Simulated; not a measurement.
# Cu2SbNd, r2SCAN: a self-consistent calculation at fixed positions

Program: an electronic-structure code (development build), plane waves with its own PAW datasets. The cell is a known structure type with other elements put in, then strained and with its atoms displaced. It was generated, and needn't be a real material.

## Input

Lengths are in Å, energies in eV and positions fractional. Keys for the starting density, mixing and convergence are left out.

```yaml
crystal:
  lattice:
    - [-0.050028, 3.284285, 3.33298]
    - [3.272529, -0.033595, 3.316547]
    - [3.232442, 3.227766, 0.006491]
  atoms:
    - { symbol: Cu, position: [0.210172, 0.242053, 0.254602] }
    - { symbol: Cu, position: [0.73588, 0.780311, 0.748788] }
    - { symbol: Sb, position: [0.978758, 0.015642, 0.008493] }
    - { symbol: Nd, position: [0.498262, 0.500303, 0.506302] }
kpoints:
  mp_grid: { grid: [5, 5, 5], shift: [0.5, 0.0, 0.5] }
magnetization:
  spin_polarized: false
scf:
  occupations: { method: gaussian, width: 0.0984 }
  lower_state_search: standard
hamiltonian:
  pseudopotentials: { kind: paw }
  xc: r2scan
basis:
  ecutwfc: 500
```

## Result

- Free energy: -27105.2235 eV per cell, -6776.3059 eV per atom (its zero depends on the PAW datasets)
- Energy extrapolated to zero smearing: -27105.1779 eV per cell
- Valence electrons: 67
- k-points at the start of the run: 63
- Spin: not polarised

Electrons near each atom are the smooth valence density's integral over a sphere (radii in Å: Cu 1.40, Sb 1.40, Nd 1.40). The spheres may overlap, only waves up to 11 Å⁻¹ are summed, and the values aren't ionic charges.

| Atom | Electrons |
|---|---|
| Cu 1 | 18.66 |
| Cu 2 | 18.65 |
| Sb 3 | 13.21 |
| Nd 4 | 11.71 |

Long-wave Fourier components of the smooth valence density, as its integral over the cell times exp(-iG·r), in electrons:

| h k l | d, Å | Re | Im |
|---|---|---|---|
| 1 0 0 | 3.847 | 4.52 | 1.77 |
| 0 1 0 | 3.822 | 5.86 | -1.30 |
| 1 1 1 | 3.769 | -3.67 | -0.44 |
| 0 0 1 | 3.759 | 1.52 | -0.22 |
| 1 1 0 | 3.321 | -12.7 | -2.56 |
| 0 1 1 | 3.277 | -13.4 | 0.71 |
| 1 0 1 | 3.272 | -13.1 | -4.26 |
| 1 -1 0 | 2.348 | 36.0 | 7.74 |
| 2 1 1 | 2.339 | 35.1 | 7.01 |
| 1 0 -1 | 2.336 | 36.2 | 6.06 |
| 1 2 1 | 2.329 | 35.5 | -0.50 |
| 0 1 -1 | 2.323 | 36.3 | -1.65 |
| 1 1 2 | 2.284 | 35.6 | 1.15 |
| 2 1 0 | 2.008 | -3.55 | -0.77 |

This state isn't known to be the ground state.
